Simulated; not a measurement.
# Sm2S2, PBE: a self-consistent calculation at fixed positions

Program: an electronic-structure code (development build), plane waves with its own PAW datasets. The cell is a known structure type with other elements put in, at an estimated volume, with no exact symmetry. It was generated, and needn't be a real material.

## Input

Lengths are in Å, energies in eV and positions fractional. Keys for the starting density, mixing and convergence are left out.

```yaml
crystal:
  lattice:
    - [0.271572, 5.645136, 5.414206]
    - [2.857629, -0.056973, 2.899862]
    - [2.774944, 2.932642, 0.025712]
  atoms:
    - { symbol: Sm, position: [0.2346815, 0.498697, 0.510865], spin: 4.91, spin_axis: [0.0, 0.0, 1.0] }
    - { symbol: S, position: [0.04599, 0.985655, 0.970762] }
    - { symbol: Sm, position: [0.7346815, 0.498697, 0.510865], spin: 4.91, spin_axis: [0.98932, 0.0, 0.14578] }
    - { symbol: S, position: [0.54599, 0.985655, 0.970762] }
kpoints:
  mp_grid: { grid: [3, 5, 6], shift: [0.5, 0.5, 0.0] }
magnetization:
  noncollinear: true
  spin_orbit: false
scf:
  occupations: { method: methfessel_paxton, width: 0.2613 }
hamiltonian:
  pseudopotentials: { kind: paw }
  xc: pbe
basis:
  ecutwfc: 420
```

## Result

The moments were held by a constraint that the input above leaves out: spin_locking {"lock_directions": true}.

- Free energy: -18300.5613 eV per cell, -4575.1403 eV per atom (its zero depends on the PAW datasets)
- Energy extrapolated to zero smearing: -18300.5488 eV per cell
- Valence electrons: 44
- k-points at the start of the run: 46
- Spin: spinor wavefunctions
- Total spin moment of the cell: about (5.9, 0.0, 6.8) μB

Electrons near each atom are the smooth valence density's integral over a sphere (radii in Å: Sm 1.40, S 1.32). The spheres may overlap, only waves up to 11 Å⁻¹ are summed, and the values aren't ionic charges. The spin moments are the program's own, under a smooth weight round each atom that overlaps its neighbours', so an atom can show some of a neighbour's spin and they needn't add up to the total.

| Atom | Electrons | Spin moment (x, y, z), μB |
|---|---|---|
| Sm 1 | 13.92 | 0.01, 0.00, 5.31 |
| S 2 | 5.55 | 0.00, 0.00, 0.02 |
| Sm 3 | 13.92 | 5.25, 0.00, 0.79 |
| S 4 | 5.55 | 0.02, 0.00, 0.00 |

Long-wave Fourier components of the smooth valence density, as its integral over the cell times exp(-iG·r), in electrons:

| h k l | d, Å | Re | Im |
|---|---|---|---|
| 0 1 0 | 3.376 | -13.0 | 0.42 |
| 2 1 1 | 3.290 | -13.0 | -4.42 |
| 0 0 1 | 3.237 | -12.8 | 2.41 |
| 2 0 0 | 3.077 | -13.0 | -6.59 |
| 2 0 1 | 2.902 | 21.6 | 0.14 |
| 2 1 0 | 2.780 | 20.0 | 1.02 |
| 0 1 1 | 2.741 | 20.4 | 0.27 |
| 0 1 -1 | 2.070 | 12.8 | 0.63 |
| 2 2 1 | 2.035 | 12.2 | 1.11 |
| 2 1 2 | 2.015 | 12.1 | 0.48 |
| 2 -1 0 | 1.971 | 11.1 | 0.91 |
| 4 1 1 | 1.950 | 10.2 | 2.04 |
| 2 0 -1 | 1.879 | 9.67 | 1.58 |
| 2 -1 1 | 1.766 | -7.50 | -1.26 |

An open f shell has many self-consistent states, and a run often ends in a higher one.
